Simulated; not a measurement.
# SrHg, HSE06: a self-consistent calculation at fixed positions

Program: an electronic-structure code (development build), plane waves with its own PAW datasets. The cell is a known structure type with other elements put in, then strained and with its atoms displaced. It was generated, and needn't be a real material.

## Input

Lengths are in Å, energies in eV and positions fractional. Keys for the starting density, mixing and convergence are left out.

```yaml
crystal:
  lattice:
    - [4.042045, 0.02032, -0.013727]
    - [0.02032, 3.936915, -0.010271]
    - [-0.013727, -0.010271, 4.050368]
  atoms:
    - { symbol: Sr, position: [0.028288, 0.969215, 0.98544] }
    - { symbol: Hg, position: [0.530624, 0.526639, 0.473497] }
kpoints:
  mp_grid: { grid: [3, 3, 3], shift: [0, 0, 0] }
magnetization:
  spin_polarized: false
scf:
  occupations: { method: cold, width: 0.0121 }
hamiltonian:
  pseudopotentials: { kind: paw }
  xc: hse06
basis:
  ecutwfc: 420
```

## Result

The hybrid ran on the mesh above. Its free energy and density were then corrected to a 5×5×5 mesh, by adding the change that a PBE run showed between the two meshes.

- Free energy: -17364.4129 eV per cell, -8682.2064 eV per atom (its zero depends on the PAW datasets)
- Valence electrons: 30
- k-points at the start of the run: 14
- Spin: not polarised

Electrons near each atom are the smooth valence density's integral over a sphere (radii in Å: Sr 1.40, Hg 1.40). The spheres may overlap, only waves up to 11 Å⁻¹ are summed, and the values aren't ionic charges.

| Atom | Electrons |
|---|---|
| Sr 1 | 8.00 |
| Hg 2 | 18.59 |

Long-wave Fourier components of the smooth valence density, as its integral over the cell times exp(-iG·r), in electrons:

| h k l | d, Å | Re | Im |
|---|---|---|---|
| 0 0 1 | 4.050 | -8.97 | -1.98 |
| 1 0 0 | 4.042 | -8.99 | 1.84 |
| 0 1 0 | 3.937 | -9.00 | 3.68 |
| 1 0 -1 | 2.871 | 15.4 | -5.39 |
| 1 0 1 | 2.851 | 16.2 | -0.68 |
| 1 1 0 | 2.834 | 15.4 | -4.12 |
| 0 1 -1 | 2.830 | 15.4 | -3.46 |
| 0 1 1 | 2.816 | 15.9 | 1.18 |
| 1 -1 0 | 2.806 | 15.7 | -1.82 |
| 1 1 -1 | 2.332 | -5.03 | 4.57 |
| 1 1 1 | 2.313 | -6.09 | 2.17 |
| 1 -1 -1 | 2.308 | -6.43 | 0.37 |
| 1 -1 1 | 2.305 | -6.25 | -2.22 |
| 0 0 2 | 2.025 | 9.84 | 3.03 |

This state isn't known to be the ground state.
